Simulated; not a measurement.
# Cd2Ge2Li4S8, a composed functional: a self-consistent calculation at fixed positions

Program: an electronic-structure code (development build), plane waves with its own PAW datasets. The cell is strained, with displaced atoms. It was generated, and needn't be a real material.

## Input

Lengths are in Å, energies in eV and positions fractional. Keys for the starting density, mixing and convergence are left out.

```yaml
crystal:
  lattice:
    - [7.571493, 0.118174, 0.038286]
    - [0.104618, 6.795569, 0.016803]
    - [0.031514, 0.015623, 6.388104]
  atoms:
    - { symbol: Cd, position: [0.945629, 0.854444, 0.387882] }
    - { symbol: Cd, position: [0.436234, 0.137029, 0.884071] }
    - { symbol: Ge, position: [0.494643, 0.846622, 0.364806] }
    - { symbol: Ge, position: [0.020079, 0.17897, 0.898061] }
    - { symbol: Li, position: [0.750801, 0.669471, 0.844009] }
    - { symbol: Li, position: [0.754486, 0.301305, 0.376129] }
    - { symbol: Li, position: [0.255104, 0.644873, 0.885438] }
    - { symbol: Li, position: [0.276689, 0.305039, 0.385729] }
    - { symbol: S, position: [0.002472, 0.855261, 0.785051] }
    - { symbol: S, position: [0.517024, 0.118715, 0.269856] }
    - { symbol: S, position: [0.724195, 0.664572, 0.256592] }
    - { symbol: S, position: [0.744336, 0.31831, 0.749178] }
    - { symbol: S, position: [0.292402, 0.658571, 0.233094] }
    - { symbol: S, position: [0.251301, 0.36178, 0.737033] }
    - { symbol: S, position: [0.47352, 0.78046, 0.755085] }
    - { symbol: S, position: [0.020381, 0.216172, 0.213437] }
kpoints:
  mp_grid: { grid: [3, 3, 3], shift: [0.5, 0.0, 0.5] }
magnetization:
  spin_polarized: false
scf:
  occupations: { method: fermi_dirac, width: 0.0163 }
  lower_state_search: "off"
hamiltonian:
  pseudopotentials: { kind: paw }
  xc: { exchange: { rpw86: 0.82, slater: 0.18 }, correlation: pbe }
basis:
  ecutwfc: 420
```

## Result

- Free energy: -33186.3700 eV per cell, -2074.1481 eV per atom (its zero depends on the PAW datasets)
- Energy extrapolated to zero smearing: -33186.3700 eV per cell
- Valence electrons: 128
- k-points at the start of the run: 14
- Spin: not polarised

Electrons near each atom are the smooth valence density's integral over a sphere (radii in Å: Cd 1.40, Ge 1.40, Li 1.40, S 1.32). The spheres may overlap, only waves up to 11 Å⁻¹ are summed, and the values aren't ionic charges.

| Atom | Electrons |
|---|---|
| Cd 1 | 18.72 |
| Cd 2 | 18.88 |
| Ge 3 | 13.59 |
| Ge 4 | 13.23 |
| Li 5 | 2.94 |
| Li 6 | 2.98 |
| Li 7 | 3.60 |
| Li 8 | 3.06 |
| S 9 | 5.32 |
| S 10 | 5.70 |
| S 11 | 5.46 |
| S 12 | 5.25 |
| S 13 | 5.36 |
| S 14 | 5.48 |
| S 15 | 5.33 |
| S 16 | 5.55 |

Long-wave Fourier components of the smooth valence density, as the integral over the cell of the density times exp(-iG·r), in electrons:

| h k l | d, Å | Re | Im |
|---|---|---|---|
| 1 0 0 | 7.569 | -2.63 | -3.97 |
| 0 1 0 | 6.793 | 29.2 | -0.10 |
| 0 0 1 | 6.388 | 2.81 | -1.06 |
| 1 1 0 | 5.135 | -10.8 | 0.67 |
| 1 -1 0 | 4.979 | 8.23 | -1.03 |
| 1 0 1 | 4.905 | 4.95 | -14.0 |
| 1 0 -1 | 4.858 | -13.1 | -8.02 |
| 0 1 1 | 4.665 | 24.3 | -30.3 |
| 0 1 -1 | 4.643 | -24.4 | -24.7 |
| 1 1 1 | 4.022 | -3.27 | -11.1 |
| 1 1 -1 | 3.982 | -7.84 | -6.78 |
| 1 -1 1 | 3.933 | 2.31 | -3.27 |
| 1 -1 -1 | 3.921 | -10.8 | -0.10 |
| 2 0 0 | 3.784 | 35.2 | 19.5 |

This state isn't known to be the ground state.
